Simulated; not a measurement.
# AgBiSe2Al4H12, r2SCAN: a self-consistent calculation at fixed positions

Program: an electronic-structure code (development build), plane waves with its own PAW datasets. The cell is a stack of two films. It was generated, and needn't be a real material.

## Input

Lengths are in Å, energies in eV and positions fractional. Keys for the starting density, mixing and convergence are left out.

```yaml
crystal:
  lattice:
    - [4.301496, 0.036923, -0.004819]
    - [-0.057865, -6.76489, -0.017981]
    - [-0.009383, 0.022337, 8.231742]
  atoms:
    - { symbol: Ag, position: [0.856365, 0.383154, 0.30895] }
    - { symbol: Bi, position: [0.360409, 0.873423, 0.31019] }
    - { symbol: Se, position: [0.350675, 0.24071, 0.124831] }
    - { symbol: Se, position: [0.849829, 0.704672, 0.093969] }
    - { symbol: Al, position: [0.352705, 0.550842, 0.670355] }
    - { symbol: Al, position: [0.88565, 0.011366, 0.924292] }
    - { symbol: Al, position: [0.375704, 0.050901, 0.678171] }
    - { symbol: Al, position: [0.844551, 0.53399, 0.943917] }
    - { symbol: H, position: [0.040595, 0.611501, 0.542448] }
    - { symbol: H, position: [0.533394, 0.097415, 0.815318] }
    - { symbol: H, position: [0.476214, 0.822056, 0.665491] }
    - { symbol: H, position: [0.019373, 0.268282, 0.937648] }
    - { symbol: H, position: [0.577174, 0.500278, 0.488955] }
    - { symbol: H, position: [0.023247, 0.967801, 0.752949] }
    - { symbol: H, position: [0.201354, 0.017224, 0.476155] }
    - { symbol: H, position: [0.701207, 0.491755, 0.754666] }
    - { symbol: H, position: [0.224578, 0.291664, 0.673582] }
    - { symbol: H, position: [0.708961, 0.778406, 0.953218] }
    - { symbol: H, position: [0.653125, 0.122376, 0.560352] }
    - { symbol: H, position: [0.180156, 0.612638, 0.835763] }
kpoints:
  mp_grid: { grid: [4, 3, 3], shift: [0.5, 0.0, 0.0] }
magnetization:
  spin_polarized: false
scf:
  occupations: { method: cold, width: 0.0145 }
  lower_state_search: "off"
hamiltonian:
  pseudopotentials: { kind: paw }
  xc: r2scan
basis:
  ecutwfc: 500
```

## Result

- Free energy: -33310.0156 eV per cell, -1665.5008 eV per atom (its zero depends on the PAW datasets)
- Energy extrapolated to zero smearing: -33310.0156 eV per cell
- Valence electrons: 90
- k-points at the start of the run: 18
- Spin: not polarised

Electrons near each atom are the smooth valence density's integral over a sphere (radii in Å: Ag 1.40, Bi 1.40, Se 1.40, Al 1.40, H 0.66). The spheres may overlap, only waves up to 11 Å⁻¹ are summed, and the values aren't ionic charges.

| Atom | Electrons |
|---|---|
| Ag 1 | 17.89 |
| Bi 2 | 12.74 |
| Se 3 | 14.95 |
| Se 4 | 15.93 |
| Al 5 | 2.37 |
| Al 6 | 2.25 |
| Al 7 | 2.94 |
| Al 8 | 4.23 |
| H 9 | 0.65 |
| H 10 | 0.84 |
| H 11 | 0.74 |
| H 12 | 0.67 |
| H 13 | 0.64 |
| H 14 | 0.77 |
| H 15 | 0.71 |
| H 16 | 0.73 |
| H 17 | 0.71 |
| H 18 | 0.88 |
| H 19 | 0.69 |
| H 20 | 0.77 |

Long-wave Fourier components of the smooth valence density, as its integral over the cell times exp(-iG·r), in electrons:

| h k l | d, Å | Re | Im |
|---|---|---|---|
| 0 0 1 | 8.232 | 11.7 | -35.7 |
| 0 1 0 | 6.764 | -6.93 | -2.92 |
| 0 1 -1 | 5.240 | 3.55 | -3.34 |
| 0 1 1 | 5.212 | -6.12 | 8.18 |
| 1 0 0 | 4.301 | 2.47 | 3.89 |
| 0 0 2 | 4.116 | -12.9 | -7.39 |
| 1 0 -1 | 3.816 | -0.49 | 4.88 |
| 1 0 1 | 3.808 | 5.82 | 0.25 |
| 1 -1 0 | 3.658 | -6.80 | -21.0 |
| 1 1 0 | 3.602 | -20.5 | -13.0 |
| 0 1 -2 | 3.525 | 0.78 | 6.94 |
| 0 1 2 | 3.508 | 1.51 | 6.46 |
| 0 2 0 | 3.382 | -16.9 | 11.8 |
| 1 -1 1 | 3.344 | 7.30 | -0.66 |

This state isn't known to be the ground state.
